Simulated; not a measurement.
# Mn2V2As2, HSE06: a self-consistent calculation at fixed positions

Program: an electronic-structure code (development build), plane waves with its own PAW datasets. The cell is strained, with displaced atoms. It was generated, and needn't be a real material.

## Input

Lengths are in Å, energies in eV and positions fractional. Keys for the starting density, mixing and convergence are left out.

```yaml
crystal:
  lattice:
    - [3.767392, -0.000225, 0.000186]
    - [-0.000225, 3.766715, 0.002422]
    - [0.000324, 0.004219, 6.555706]
  atoms:
    - { symbol: Mn, position: [0.009495, 0.482189, 0.361256], spin: 4.5 }
    - { symbol: Mn, position: [0.509093, 0.008044, 0.639393], spin: -4.5 }
    - { symbol: V, position: [0.98909, 0.008401, 0.002951], spin: 2.0 }
    - { symbol: V, position: [0.485618, 0.461874, 0.002619], spin: -2.0 }
    - { symbol: As, position: [0.997413, 0.511084, 0.710245], spin: 0.0 }
    - { symbol: As, position: [0.502231, 0.994901, 0.263237], spin: 0.0 }
kpoints:
  mp_grid: { grid: [5, 5, 3], shift: [0, 0, 0] }
magnetization:
  spin_polarized: true
scf:
  occupations: { method: fermi_dirac }
hamiltonian:
  pseudopotentials: { kind: paw }
  xc: hse06
basis:
  ecutwfc: 420
```

## Result

- Free energy: -23335.4574 eV per cell, -3889.2429 eV per atom (its zero depends on the PAW datasets)
- Energy extrapolated to zero smearing: -23335.4265 eV per cell
- Valence electrons: 86
- k-points at the start of the run: 38
- Spin: collinear
- Total spin moment of the cell: about 0.3 μB

Electrons near each atom are the smooth valence density's integral over a sphere (radii in Å: Mn 1.40, V 1.40, As 1.40). The spheres may overlap, only waves up to 11 Å⁻¹ are summed, and the values aren't ionic charges. The spin moments are the program's own, from other spheres that don't overlap.

| Atom | Electrons | Spin moment, μB |
|---|---|---|
| Mn 1 | 14.27 | 3.89 |
| Mn 2 | 14.18 | -4.04 |
| V 3 | 12.33 | -1.61 |
| V 4 | 12.37 | 1.85 |
| As 5 | 14.49 | -0.01 |
| As 6 | 14.54 | 0.02 |

Long-wave Fourier components of the smooth valence density, as its integral over the cell times exp(-iG·r), in electrons:

| h k l | d, Å | Re | Im |
|---|---|---|---|
| 0 0 1 | 6.556 | 1.34 | -0.75 |
| 1 0 0 | 3.767 | -0.01 | 0.10 |
| 0 1 0 | 3.767 | 0.33 | -3.58 |
| 0 0 2 | 3.278 | -5.88 | -3.99 |
| 0 1 1 | 3.268 | 1.06 | -5.97 |
| 1 0 1 | 3.267 | -2.80 | 3.99 |
| 1 0 -1 | 3.266 | -0.80 | -4.46 |
| 0 1 -1 | 3.264 | 2.92 | 2.57 |
| 1 -1 0 | 2.664 | -22.6 | 1.12 |
| 1 1 0 | 2.663 | -23.0 | 3.46 |
| 0 1 2 | 2.474 | -0.17 | -14.8 |
| 1 0 2 | 2.473 | 2.11 | 11.6 |
| 1 0 -2 | 2.473 | -0.10 | -12.4 |
| 0 1 -2 | 2.471 | -1.60 | 9.47 |

This state isn't known to be the ground state.
